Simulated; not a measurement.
# Ga2MnCo, PBE: a self-consistent calculation at fixed positions

Program: an electronic-structure code (development build), plane waves with its own PAW datasets. The cell is strained, with displaced atoms. It was generated, and needn't be a real material.

## Input

Lengths are in Å, energies in eV and positions fractional. Keys for the starting density, mixing and convergence are left out.

```yaml
crystal:
  lattice:
    - [0.02426, 2.975527, 2.882057]
    - [2.938583, -0.023774, 2.930091]
    - [2.917327, 3.002304, -0.002517]
  atoms:
    - { symbol: Ga, position: [0.17684, 0.29243, 0.294216] }
    - { symbol: Ga, position: [0.68513, 0.741665, 0.771971] }
    - { symbol: Mn, position: [0.512428, 0.451933, 0.483958] }
    - { symbol: Co, position: [0.993052, 0.981041, 0.048853] }
kpoints:
  mp_grid: { grid: [5, 5, 5], shift: [0.5, 0.5, 0.0] }
magnetization:
  spin_polarized: false
scf:
  occupations: { method: fermi_dirac }
  lower_state_search: "off"
hamiltonian:
  pseudopotentials: { kind: paw }
  xc: pbe
basis:
  ecutwfc: 420
```

## Result

- Free energy: -16590.5343 eV per cell, -4147.6336 eV per atom (its zero depends on the PAW datasets)
- Energy extrapolated to zero smearing: -16590.4398 eV per cell
- Valence electrons: 58
- k-points at the start of the run: 63
- Spin: not polarised

Electrons near each atom are the smooth valence density's integral over a sphere (radii in Å: Ga 1.40, Mn 1.40, Co 1.39). The spheres may overlap, only waves up to 11 Å⁻¹ are summed, and the values aren't ionic charges.

| Atom | Electrons |
|---|---|
| Ga 1 | 12.56 |
| Ga 2 | 12.48 |
| Mn 3 | 14.85 |
| Co 4 | 16.92 |

Long-wave Fourier components of the smooth valence density, as its integral over the cell times exp(-iG·r), in electrons:

| h k l | d, Å | Re | Im |
|---|---|---|---|
| 0 1 0 | 3.431 | -0.48 | -1.45 |
| 0 0 1 | 3.397 | 0.28 | -4.96 |
| 1 1 1 | 3.395 | 6.52 | -5.09 |
| 1 0 0 | 3.357 | 2.66 | 1.69 |
| 1 0 1 | 3.001 | 4.96 | -7.18 |
| 0 1 1 | 2.916 | 5.11 | 7.20 |
| 1 1 0 | 2.907 | 5.49 | -1.41 |
| 0 1 -1 | 2.106 | 31.1 | 7.15 |
| 1 1 2 | 2.092 | 29.8 | -2.33 |
| 1 -1 0 | 2.090 | 29.2 | 3.58 |
| 1 2 1 | 2.075 | 29.4 | 4.46 |
| 2 1 1 | 2.070 | 29.1 | 8.22 |
| 1 0 -1 | 2.043 | 27.8 | 10.3 |
| 1 -1 1 | 1.810 | 3.01 | -0.93 |

This state isn't known to be the ground state.
